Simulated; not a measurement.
# F2Te2, HSE06: a self-consistent calculation at fixed positions

Program: an electronic-structure code (development build), plane waves with its own PAW datasets. The cell is a known structure type with other elements put in, at an estimated volume. It was generated, and needn't be a real material.

## Input

Lengths are in Å, energies in eV and positions fractional. Keys for the starting density, mixing and convergence are left out.

```yaml
crystal:
  lattice:
    - [3.892404, 0.0, 0.0]
    - [-1.946202, 3.370924, 0.0]
    - [0.0, 0.0, 6.072776]
  atoms:
    - { symbol: F, position: [0.0, 0.0, 0.0] }
    - { symbol: F, position: [0.0, 0.0, 0.5] }
    - { symbol: Te, position: [0.33333, 0.66667, 0.25] }
    - { symbol: Te, position: [0.66666, 0.33333, 0.75] }
kpoints:
  mp_grid: { grid: [3, 3, 2], shift: [0, 0, 0] }
magnetization:
  spin_polarized: false
scf:
  occupations: { method: fermi_dirac }
hamiltonian:
  pseudopotentials: { kind: paw }
  xc: hse06
basis:
  ecutwfc: 420
```

## Result

The hybrid ran on the mesh above. Its free energy and density were then corrected to a 5×5×3 mesh, by adding the change that a PBE run showed between the two meshes.

- Free energy: -15578.8339 eV per cell, -3894.7085 eV per atom (its zero depends on the PAW datasets)
- Valence electrons: 46
- k-points at the start of the run: 6
- Spin: not polarised

Electrons near each atom are the smooth valence density's integral over a sphere (radii in Å: F 0.96, Te 1.40). The spheres may overlap, only waves up to 11 Å⁻¹ are summed, and the values aren't ionic charges.

| Atom | Electrons |
|---|---|
| F 1 | 6.65 |
| F 2 | 6.65 |
| Te 3 | 13.59 |
| Te 4 | 13.59 |

Long-wave Fourier components of the smooth valence density, as its integral over the cell times exp(-iG·r), in electrons:

| h k l | d, Å | Re | Im |
|---|---|---|---|
| 1 0 0 | 3.371 | 1.41 | 0.00 |
| 1 -1 0 | 3.371 | 1.41 | 0.00 |
| 0 1 0 | 3.371 | 1.41 | 0.00 |
| 0 0 2 | 3.036 | -7.64 | 0.00 |
| 0 1 1 | 2.947 | 15.7 | 0.00 |
| 0 1 -1 | 2.947 | -15.7 | 0.00 |
| 1 0 1 | 2.947 | -15.7 | 0.00 |
| 1 0 -1 | 2.947 | 15.7 | 0.00 |
| 1 -1 1 | 2.947 | 15.7 | 0.00 |
| 1 -1 -1 | 2.947 | -15.7 | 0.00 |
| 0 1 2 | 2.256 | 16.0 | 0.00 |
| 0 1 -2 | 2.256 | 16.0 | 0.00 |
| 1 0 2 | 2.256 | 16.0 | 0.00 |
| 1 0 -2 | 2.256 | 16.0 | 0.00 |

This state isn't known to be the ground state.
